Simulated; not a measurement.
# Br6Cs2NaH, r2SCAN: a self-consistent calculation at fixed positions

Program: an electronic-structure code (development build), plane waves with its own PAW datasets. The cell is a known structure type with other elements put in, at an estimated volume. It was generated, and needn't be a real material.

## Input

Lengths are in Å, energies in eV and positions fractional. Keys for the starting density, mixing and convergence are left out.

```yaml
crystal:
  lattice:
    - [0.0, 5.532204, 5.532204]
    - [5.532204, 0.0, 5.532204]
    - [5.532204, 5.532204, 0.0]
  atoms:
    - { symbol: Br, position: [0.75, 0.25, 0.25] }
    - { symbol: Br, position: [0.25, 0.75, 0.25] }
    - { symbol: Br, position: [0.25, 0.75, 0.75] }
    - { symbol: Br, position: [0.75, 0.25, 0.75] }
    - { symbol: Br, position: [0.25, 0.25, 0.75] }
    - { symbol: Br, position: [0.75, 0.75, 0.25] }
    - { symbol: Cs, position: [0.25, 0.25, 0.25] }
    - { symbol: Cs, position: [0.75, 0.75, 0.75] }
    - { symbol: Na, position: [0.5, 0.5, 0.5] }
    - { symbol: H, position: [0.0, 0.0, 0.0] }
kpoints:
  mp_grid: { grid: [3, 3, 3], shift: [0.0, 0.0, 0.0] }
magnetization:
  spin_polarized: false
scf:
  occupations: { method: cold, width: 0.1922 }
  lower_state_search: "off"
hamiltonian:
  pseudopotentials: { kind: paw }
  xc: r2scan
basis:
  ecutwfc: 500
```

## Result

- Free energy: -29641.3429 eV per cell, -2964.1343 eV per atom (its zero depends on the PAW datasets)
- Energy extrapolated to zero smearing: -29641.3470 eV per cell
- Valence electrons: 70
- k-points at the start of the run: 4
- Spin: not polarised

Electrons near each atom are the smooth valence density's integral over a sphere (radii in Å: Br 1.40, Cs 1.40, Na 1.40, H 0.66). The spheres may overlap, only waves up to 11 Å⁻¹ are summed, and the values aren't ionic charges.

| Atom | Electrons |
|---|---|
| Br 1 | 5.95 |
| Br 2 | 5.95 |
| Br 3 | 5.95 |
| Br 4 | 5.95 |
| Br 5 | 5.95 |
| Br 6 | 5.95 |
| Cs 7 | 6.67 |
| Cs 8 | 6.67 |
| Na 9 | 8.40 |
| H 10 | 0.30 |

Long-wave Fourier components of the smooth valence density, as its integral over the cell times exp(-iG·r), in electrons:

| h k l | d, Å | Re | Im |
|---|---|---|---|
| 1 1 1 | 6.388 | -7.34 | 0.00 |
| 0 0 1 | 6.388 | -7.34 | 0.00 |
| 0 1 0 | 6.388 | -7.34 | 0.00 |
| 1 0 0 | 6.388 | -7.34 | 0.00 |
| 0 1 1 | 5.532 | 7.20 | 0.00 |
| 1 0 1 | 5.532 | 7.20 | 0.00 |
| 1 1 0 | 5.532 | 7.20 | 0.00 |
| 1 1 2 | 3.912 | 8.51 | 0.00 |
| 1 -1 0 | 3.912 | 8.51 | 0.00 |
| 0 1 -1 | 3.912 | 8.51 | 0.00 |
| 1 0 -1 | 3.912 | 8.51 | 0.00 |
| 1 2 1 | 3.912 | 8.51 | 0.00 |
| 2 1 1 | 3.912 | 8.51 | 0.00 |
| 0 2 1 | 3.336 | -6.42 | 0.00 |

This state isn't known to be the ground state.
